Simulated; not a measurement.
# CrSmO3, PBE: a self-consistent calculation at fixed positions

Program: an electronic-structure code (development build), plane waves with its own PAW datasets. The cell matches entry 4124865 of the Crystallography Open Database, at 0.968 times its volume per atom.

## Input

Lengths are in Å, energies in eV and positions fractional. Keys for the starting density, mixing and convergence are left out.

```yaml
crystal:
  lattice:
    - [3.81794112, 0.0, 0.0]
    - [0.0, 3.81794112, 0.0]
    - [0.0, 0.0, 3.81794112]
  atoms:
    - { symbol: Cr, position: [0.5, 0.5, 0.5], spin: 3, spin_axis: [0.0, 0.0, 1.0] }
    - { symbol: Sm, position: [0.0, 0.0, 0.0], spin: -5, spin_axis: [0.0, 0.0, 1.0] }
    - { symbol: O, position: [0.5, 0.5, 0.0] }
    - { symbol: O, position: [0.0, 0.5, 0.5] }
    - { symbol: O, position: [0.5, 0.0, 0.5] }
kpoints:
  mp_grid: { grid: [5, 5, 5], shift: [0.5, 0.5, 0.5] }
magnetization:
  noncollinear: true
  spin_orbit: false
scf:
  occupations: { method: fermi_dirac, width: 0.044 }
hamiltonian:
  pseudopotentials: { kind: paw }
  xc: pbe
basis:
  ecutwfc: 420
```

## Result

- Free energy: -13329.6958 eV per cell, -2665.9392 eV per atom (its zero depends on the PAW datasets)
- Energy extrapolated to zero smearing: -13329.6541 eV per cell
- Valence electrons: 48
- k-points at the start of the run: 10
- Spin: spinor wavefunctions
- Total spin moment of the cell: about (0.0, 0.0, -2.9) μB

Electrons near each atom are the smooth valence density's integral over a sphere (radii in Å: Cr 1.40, Sm 1.40, O 0.95). The spheres may overlap, only waves up to 11 Å⁻¹ are summed, and the values aren't ionic charges. The spin moments are the program's own, under a smooth weight round each atom that overlaps its neighbours', so an atom can show some of a neighbour's spin and they needn't add up to the total.

| Atom | Electrons | Spin moment (x, y, z), μB |
|---|---|---|
| Cr 1 | 14.79 | 0.00, 0.00, 2.09 |
| Sm 2 | 13.63 | 0.00, 0.00, -5.12 |
| O 3 | 5.75 | 0.00, 0.00, 0.30 |
| O 4 | 5.75 | 0.00, 0.00, 0.30 |
| O 5 | 5.75 | 0.00, 0.00, 0.30 |

Long-wave Fourier components of the smooth valence density, as the integral over the cell of the density times exp(-iG·r), in electrons:

| h k l | d, Å | Re | Im |
|---|---|---|---|
| 0 0 1 | 3.818 | -5.06 | 0.00 |
| 0 1 0 | 3.818 | -5.06 | 0.00 |
| 1 0 0 | 3.818 | -5.06 | 0.00 |
| 0 1 1 | 2.700 | 12.3 | 0.00 |
| 0 1 -1 | 2.700 | 12.3 | 0.00 |
| 1 0 1 | 2.700 | 12.3 | 0.00 |
| 1 0 -1 | 2.700 | 12.3 | 0.00 |
| 1 1 0 | 2.700 | 12.3 | 0.00 |
| 1 -1 0 | 2.700 | 12.3 | 0.00 |
| 1 1 1 | 2.204 | 9.08 | 0.00 |
| 1 1 -1 | 2.204 | 9.08 | 0.00 |
| 1 -1 1 | 2.204 | 9.08 | 0.00 |
| 1 -1 -1 | 2.204 | 9.08 | 0.00 |
| 0 0 2 | 1.909 | 19.4 | 0.00 |

This state isn't known to be the ground state. An open f shell has many self-consistent states, and a run often ends in a higher one.
